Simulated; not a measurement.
# Mg2FeMn3O8, a composed functional: a self-consistent calculation at fixed positions

Program: an electronic-structure code (development build), plane waves with its own PAW datasets. The cell is a crystal's, with a point defect. It was generated, and needn't be a real material.

## Input

Lengths are in Å, energies in eV and positions fractional. Keys for the starting density, mixing and convergence are left out.

```yaml
crystal:
  lattice:
    - [0.045876, 5.823235, 0.017028]
    - [5.797481, 0.045876, -0.090544]
    - [2.995068, 2.920754, -4.64564]
  atoms:
    - { symbol: Mg, position: [0.01939, 0.009882, 0.990396] }
    - { symbol: Mg, position: [0.717014, 0.229456, 0.528843] }
    - { symbol: Fe, position: [0.882706, 0.614806, 0.7902] }
    - { symbol: Mn, position: [0.371563, 0.629967, 0.238001] }
    - { symbol: Mn, position: [0.375139, 0.608836, 0.763502] }
    - { symbol: Mn, position: [0.381773, 0.131949, 0.221351] }
    - { symbol: O, position: [0.62395, 0.373629, 0.252647] }
    - { symbol: O, position: [0.092093, 0.369098, 0.748468] }
    - { symbol: O, position: [0.111168, 0.391899, 0.258285] }
    - { symbol: O, position: [0.145354, 0.891052, 0.716463] }
    - { symbol: O, position: [0.104952, 0.853329, 0.275342] }
    - { symbol: O, position: [0.624998, 0.393668, 0.741233] }
    - { symbol: O, position: [0.591563, 0.886502, 0.283728] }
    - { symbol: O, position: [0.607569, 0.873924, 0.787396] }
kpoints:
  mp_grid: { grid: [4, 4, 4], shift: [0.5, 0.5, 0.5] }
magnetization:
  spin_polarized: false
scf:
  occupations: { method: fermi_dirac, width: 0.0837 }
  lower_state_search: "off"
hamiltonian:
  pseudopotentials: { kind: paw }
  xc: { exchange: pbe, correlation: lda }
basis:
  ecutwfc: 420
```

## Result

- Free energy: -24760.0312 eV per cell, -1768.5737 eV per atom (its zero depends on the PAW datasets)
- Energy extrapolated to zero smearing: -24759.7838 eV per cell
- Valence electrons: 129
- k-points at the start of the run: 32
- Spin: not polarised

Electrons near each atom are the smooth valence density's integral over a sphere (radii in Å: Mg 1.40, Fe 1.40, Mn 1.40, O 0.95). The spheres may overlap, only waves up to 11 Å⁻¹ are summed, and the values aren't ionic charges.

| Atom | Electrons |
|---|---|
| Mg 1 | 10.20 |
| Mg 2 | 10.63 |
| Fe 3 | 15.79 |
| Mn 4 | 14.63 |
| Mn 5 | 14.54 |
| Mn 6 | 14.65 |
| O 7 | 5.68 |
| O 8 | 5.72 |
| O 9 | 5.64 |
| O 10 | 5.67 |
| O 11 | 5.68 |
| O 12 | 5.70 |
| O 13 | 5.66 |
| O 14 | 5.71 |

Long-wave Fourier components of the smooth valence density, as its integral over the cell times exp(-iG·r), in electrons:

| h k l | d, Å | Re | Im |
|---|---|---|---|
| 0 1 1 | 4.977 | -10.6 | -9.38 |
| 1 0 0 | 4.936 | -10.5 | -10.3 |
| 1 0 1 | 4.908 | -11.0 | 10.5 |
| 0 1 0 | 4.837 | -11.3 | 8.60 |
| 0 0 1 | 4.607 | 5.14 | 2.74 |
| 1 1 1 | 4.140 | -1.16 | -2.80 |
| 1 -1 0 | 4.075 | -4.33 | -2.47 |
| 1 1 2 | 3.108 | 13.2 | -6.81 |
| 1 -1 -1 | 3.094 | 13.6 | -1.91 |
| 1 1 0 | 3.052 | 12.6 | 0.21 |
| 1 -1 1 | 3.013 | 14.5 | -0.20 |
| 2 0 1 | 2.911 | 13.1 | 7.18 |
| 0 2 1 | 2.897 | 14.6 | -2.02 |
| 0 1 2 | 2.750 | 13.2 | -22.9 |

This state isn't known to be the ground state.
